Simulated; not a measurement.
# Mo2N2, r2SCAN +U: a self-consistent calculation at fixed positions

Program: an electronic-structure code (development build), plane waves with its own PAW datasets. The cell is a known structure type with other elements put in, at an estimated volume. It was generated, and needn't be a real material.

## Input

Lengths are in Å, energies in eV and positions fractional. Keys for the starting density, mixing and convergence are left out.

```yaml
crystal:
  lattice:
    - [4.34822532, 2.17411266, 2.17411266]
    - [2.17411266, 4.34822532, 2.17411266]
    - [2.17411266, 2.17411266, 4.34822532]
  symmetry: { detect: false, time_reversal: true }
  atoms:
    - { symbol: Mo, position: [0.0, 0.0, 0.0], spin: 3.0 }
    - { symbol: Mo, position: [0.5, 0.5, 0.5], spin: 3.0 }
    - { symbol: "N", position: [0.25, 0.25, 0.25] }
    - { symbol: "N", position: [0.75, 0.75, 0.75] }
kpoints:
  mp_grid: { grid: [7, 7, 7], shift: [0.5, 0.5, 0.5] }
magnetization:
  spin_polarized: true
scf:
  occupations: { method: fermi_dirac, width: 0.0802 }
hamiltonian:
  pseudopotentials: { kind: paw }
  xc: r2scan
  hubbard:
    projectors: all-electron-ortho-atomic
    sites: [{ species: Mo, l: d, u_eff: 1.34 }]
basis:
  ecutwfc: 500
```

## Result

- Free energy: -10702.3610 eV per cell, -2675.5902 eV per atom (its zero depends on the PAW datasets)
- Energy extrapolated to zero smearing: -10702.3471 eV per cell
- Valence electrons: 38
- k-points at the start of the run: 172
- Spin: collinear
- Total spin moment of the cell: about 0.0 μB

Electrons near each atom are the smooth valence density's integral over a sphere (radii in Å: Mo 1.40, N 1.02). The spheres may overlap, only waves up to 11 Å⁻¹ are summed, and the values aren't ionic charges. The spin moments are the program's own, from other spheres that don't overlap.

| Atom | Electrons | Spin moment, μB |
|---|---|---|
| Mo 1 | 12.99 | 1.47 |
| Mo 2 | 12.99 | -1.47 |
| N 3 | 5.14 | 0.00 |
| N 4 | 5.14 | 0.00 |

Long-wave Fourier components of the smooth valence density, as the integral over the cell of the density times exp(-iG·r), in electrons:

| h k l | d, Å | Re | Im |
|---|---|---|---|
| 2 2 2 | 2.510 | 6.83 | 0.00 |
| 0 1 1 | 2.510 | 6.71 | 0.00 |
| 1 0 1 | 2.510 | 6.71 | 0.00 |
| 1 1 0 | 2.510 | 6.71 | 0.00 |
| 1 2 1 | 2.174 | 15.0 | 0.00 |
| 2 1 1 | 2.174 | 15.0 | 0.00 |
| 1 1 2 | 2.174 | 15.0 | 0.00 |
| 1 -1 0 | 1.537 | 7.01 | 0.00 |
| 3 3 2 | 1.537 | 7.07 | 0.00 |
| 0 1 -1 | 1.537 | 7.01 | 0.00 |
| 1 0 -1 | 1.537 | 7.01 | 0.00 |
| 2 3 3 | 1.537 | 7.07 | 0.00 |
| 3 2 3 | 1.537 | 7.07 | 0.00 |
| 0 2 0 | 1.311 | 1.40 | 0.00 |

This state isn't known to be the ground state.
